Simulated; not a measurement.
# O5SmBaNi2, PBE +U: a self-consistent calculation at fixed positions

Program: an electronic-structure code (development build), plane waves with its own PAW datasets. The cell is a known structure type with other elements put in, at an estimated volume. It was generated, and needn't be a real material.

## Input

Lengths are in Å, energies in eV and positions fractional. Keys for the starting density, mixing and convergence are left out.

```yaml
crystal:
  lattice:
    - [3.97541153, 0.0, 0.0]
    - [0.0, 3.94479569, 0.0]
    - [0.0, 0.0, 7.56038532]
  atoms:
    - { symbol: O, position: [0.0, 0.0, 0.5] }
    - { symbol: O, position: [0.5, 0.0, 0.1971] }
    - { symbol: O, position: [0.5, 0.0, 0.8029] }
    - { symbol: O, position: [0.0, 0.5, 0.1982] }
    - { symbol: O, position: [0.0, 0.5, 0.8018] }
    - { symbol: Sm, position: [0.5, 0.5, 0.0], spin: -5.0 }
    - { symbol: Ba, position: [0.5, 0.5, 0.5] }
    - { symbol: Ni, position: [0.0, 0.0, 0.2456], spin: 2.0 }
    - { symbol: Ni, position: [0.0, 0.0, 0.7544], spin: 2.0 }
kpoints:
  mp_grid: { grid: [5, 5, 3], shift: [0.5, 0.0, 0.0] }
magnetization:
  spin_polarized: true
scf:
  occupations: { method: fermi_dirac, width: 0.039 }
hamiltonian:
  pseudopotentials: { kind: paw }
  xc: pbe
  hubbard:
    projectors: all-electron-ortho-atomic
    sites: [{ species: Sm, l: f, u_eff: 5.98 }]
basis:
  ecutwfc: 420
```

## Result

- Free energy: -28714.3499 eV per cell, -3190.4833 eV per atom (its zero depends on the PAW datasets)
- Energy extrapolated to zero smearing: -28714.3454 eV per cell
- Valence electrons: 92
- k-points at the start of the run: 38 (the crystal's symmetry wasn't imposed)
- Spin: collinear
- Total spin moment of the cell: about -5.0 μB

Electrons near each atom are the smooth valence density's integral over a sphere (radii in Å: O 0.95, Sm 1.40, Ba 1.40, Ni 1.38). The spheres may overlap, only waves up to 11 Å⁻¹ are summed, and the values aren't ionic charges. The spin moments are the program's own, from other spheres that don't overlap.

| Atom | Electrons | Spin moment, μB |
|---|---|---|
| O 1 | 5.64 | 0.00 |
| O 2 | 5.63 | -0.04 |
| O 3 | 5.63 | 0.08 |
| O 4 | 5.63 | -0.03 |
| O 5 | 5.63 | 0.07 |
| Sm 6 | 13.55 | -4.93 |
| Ba 7 | 7.37 | 0.00 |
| Ni 8 | 17.93 | -0.88 |
| Ni 9 | 17.93 | 0.87 |

Eigenvalues of the Hubbard occupation matrices (spin up; spin down):

- Sm 6 4f: 0.00 0.00 0.00 0.01 0.01 0.01 0.02; 0.02 0.05 1.00 1.00 1.00 1.00 1.00

Long-wave Fourier components of the smooth valence density, as its integral over the cell times exp(-iG·r), in electrons:

| h k l | d, Å | Re | Im |
|---|---|---|---|
| 0 0 1 | 7.560 | 8.50 | 0.00 |
| 1 0 0 | 3.975 | 19.1 | 0.00 |
| 0 1 0 | 3.945 | 19.1 | 0.00 |
| 0 0 2 | 3.780 | -25.1 | 0.00 |
| 1 0 1 | 3.519 | -9.68 | 0.00 |
| 1 0 -1 | 3.519 | -9.68 | 0.00 |
| 0 1 1 | 3.497 | -9.52 | 0.00 |
| 0 1 -1 | 3.497 | -9.52 | 0.00 |
| 1 1 0 | 2.800 | 24.1 | 0.00 |
| 1 -1 0 | 2.800 | 24.1 | 0.00 |
| 1 0 2 | 2.739 | -32.2 | 0.00 |
| 1 0 -2 | 2.739 | -32.2 | 0.00 |
| 0 1 2 | 2.729 | -32.0 | 0.00 |
| 0 1 -2 | 2.729 | -32.0 | 0.00 |

This state isn't known to be the ground state. An open f shell has many self-consistent states, and a run often ends in a higher one.
